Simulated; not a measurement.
# BeCd2Sb2, PBE: a self-consistent calculation at fixed positions

Program: an electronic-structure code (development build), plane waves with its own PAW datasets. The cell is a known structure type with other elements put in, then strained and with its atoms displaced. It was generated, and needn't be a real material.

## Input

Lengths are in Å, energies in eV and positions fractional. Keys for the starting density, mixing and convergence are left out.

```yaml
crystal:
  lattice:
    - [2.250367, 3.866838, -0.039802]
    - [-2.056689, 3.755018, -0.001449]
    - [-0.063706, -0.039561, 7.211684]
  atoms:
    - { symbol: Be, position: [0.984716, 0.015833, 0.004685] }
    - { symbol: Cd, position: [0.31671, 0.340972, 0.629482] }
    - { symbol: Cd, position: [0.673346, 0.656723, 0.387939] }
    - { symbol: Sb, position: [0.330474, 0.349629, 0.249769] }
    - { symbol: Sb, position: [0.682758, 0.652257, 0.755712] }
kpoints:
  mp_grid: { grid: [5, 5, 3], shift: [0.0, 0.5, 0.5] }
magnetization:
  spin_polarized: false
scf:
  occupations: { method: fermi_dirac }
  lower_state_search: "off"
hamiltonian:
  pseudopotentials: { kind: paw }
  xc: pbe
basis:
  ecutwfc: 420
```

## Result

- Free energy: -29567.6324 eV per cell, -5913.5265 eV per atom (its zero depends on the PAW datasets)
- Energy extrapolated to zero smearing: -29567.6065 eV per cell
- Valence electrons: 72
- k-points at the start of the run: 38
- Spin: not polarised

Electrons near each atom are the smooth valence density's integral over a sphere (radii in Å: Be 1.31, Cd 1.40, Sb 1.40). The spheres may overlap, only waves up to 11 Å⁻¹ are summed, and the values aren't ionic charges.

| Atom | Electrons |
|---|---|
| Be 1 | 1.13 |
| Cd 2 | 19.00 |
| Cd 3 | 19.00 |
| Sb 4 | 13.25 |
| Sb 5 | 13.30 |

Long-wave Fourier components of the smooth valence density, as its integral over the cell times exp(-iG·r), in electrons:

| h k l | d, Å | Re | Im |
|---|---|---|---|
| 0 0 1 | 7.210 | -24.6 | 1.40 |
| 1 0 0 | 3.831 | -22.1 | 0.06 |
| 1 1 0 | 3.807 | -24.9 | -0.14 |
| 0 1 0 | 3.666 | -27.8 | -0.12 |
| 0 0 2 | 3.605 | -18.1 | 0.48 |
| 1 0 -1 | 3.412 | 9.19 | -1.10 |
| 1 1 -1 | 3.381 | 10.9 | 3.15 |
| 1 0 1 | 3.354 | 10.0 | 0.44 |
| 1 1 1 | 3.353 | 11.3 | -1.02 |
| 0 1 1 | 3.281 | 12.5 | -1.03 |
| 0 1 -1 | 3.255 | 10.6 | -0.17 |
| 1 0 -2 | 2.653 | 29.1 | 3.01 |
| 1 1 -2 | 2.631 | -14.2 | -3.26 |
| 1 1 2 | 2.604 | 27.9 | -2.05 |

This state isn't known to be the ground state.
